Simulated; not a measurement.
# Ni8P4Yb2, r2SCAN: a self-consistent calculation at fixed positions

Program: an electronic-structure code (development build), plane waves with its own PAW datasets. The cell is strained, with displaced atoms. It was generated, and needn't be a real material.

## Input

Lengths are in Å, energies in eV and positions fractional. Keys for the starting density, mixing and convergence are left out.

```yaml
crystal:
  lattice:
    - [6.905511, 0.037762, -0.241951]
    - [0.037762, 7.223929, -0.228161]
    - [-0.123094, -0.116078, 3.779635]
  atoms:
    - { symbol: Ni, position: [0.333586, 0.082493, 0.984281] }
    - { symbol: Ni, position: [0.415566, 0.833001, 0.506008] }
    - { symbol: Ni, position: [0.656955, 0.906202, 0.985101] }
    - { symbol: Ni, position: [0.590535, 0.16096, 0.494954] }
    - { symbol: Ni, position: [0.844482, 0.412124, 0.498167] }
    - { symbol: Ni, position: [0.913197, 0.664947, 0.001848] }
    - { symbol: Ni, position: [0.165824, 0.590414, 0.490422] }
    - { symbol: Ni, position: [0.08576, 0.342484, 0.007084] }
    - { symbol: P, position: [0.211435, 0.786299, 0.008896] }
    - { symbol: P, position: [0.708467, 0.713273, 0.494744] }
    - { symbol: P, position: [0.78313, 0.216786, 0.987044] }
    - { symbol: P, position: [0.284339, 0.286832, 0.503999] }
    - { symbol: Yb, position: [0.995163, 0.99475, 0.491485] }
    - { symbol: Yb, position: [0.501086, 0.497311, 0.002529] }
kpoints:
  mp_grid: { grid: [3, 3, 5], shift: [0.0, 0.0, 0.0] }
magnetization:
  spin_polarized: false
scf:
  occupations: { method: cold, width: 0.0328 }
  lower_state_search: standard
hamiltonian:
  pseudopotentials: { kind: paw }
  xc: r2scan
total_charge: -2
basis:
  ecutwfc: 500
```

## Result

- Free energy: -77388.8243 eV per cell, -5527.7732 eV per atom (its zero depends on the PAW datasets)
- Energy extrapolated to zero smearing: -77388.8239 eV per cell
- Valence electrons: 214
- k-points at the start of the run: 23
- Spin: not polarised

Electrons near each atom are the smooth valence density's integral over a sphere (radii in Å: Ni 1.38, P 1.39, Yb 1.40). The spheres may overlap, only waves up to 11 Å⁻¹ are summed, and the values aren't ionic charges.

| Atom | Electrons |
|---|---|
| Ni 1 | 17.99 |
| Ni 2 | 18.18 |
| Ni 3 | 18.05 |
| Ni 4 | 18.10 |
| Ni 5 | 18.03 |
| Ni 6 | 18.11 |
| Ni 7 | 18.06 |
| Ni 8 | 18.10 |
| P 9 | 5.10 |
| P 10 | 5.15 |
| P 11 | 5.08 |
| P 12 | 5.04 |
| Yb 13 | 22.33 |
| Yb 14 | 22.34 |

Long-wave Fourier components of the smooth valence density, as its integral over the cell times exp(-iG·r), in electrons:

| h k l | d, Å | Re | Im |
|---|---|---|---|
| 0 1 0 | 7.213 | -0.52 | 2.36 |
| 1 0 0 | 6.894 | 0.20 | 0.34 |
| 1 1 0 | 5.003 | -15.7 | 0.12 |
| 1 -1 0 | 4.965 | -16.6 | 1.24 |
| 0 0 1 | 3.768 | -0.09 | -0.18 |
| 0 2 0 | 3.607 | 26.5 | 2.72 |
| 2 0 0 | 3.447 | 28.6 | 0.13 |
| 0 1 -1 | 3.427 | -14.0 | -3.19 |
| 1 0 -1 | 3.404 | -13.9 | 2.70 |
| 0 1 1 | 3.258 | -14.5 | 2.92 |
| 1 0 1 | 3.216 | -14.2 | -4.07 |
| 1 2 0 | 3.206 | -12.8 | -0.53 |
| 1 -2 0 | 3.186 | 14.1 | -2.20 |
| 1 1 -1 | 3.151 | -44.1 | 0.94 |

This state isn't known to be the ground state.
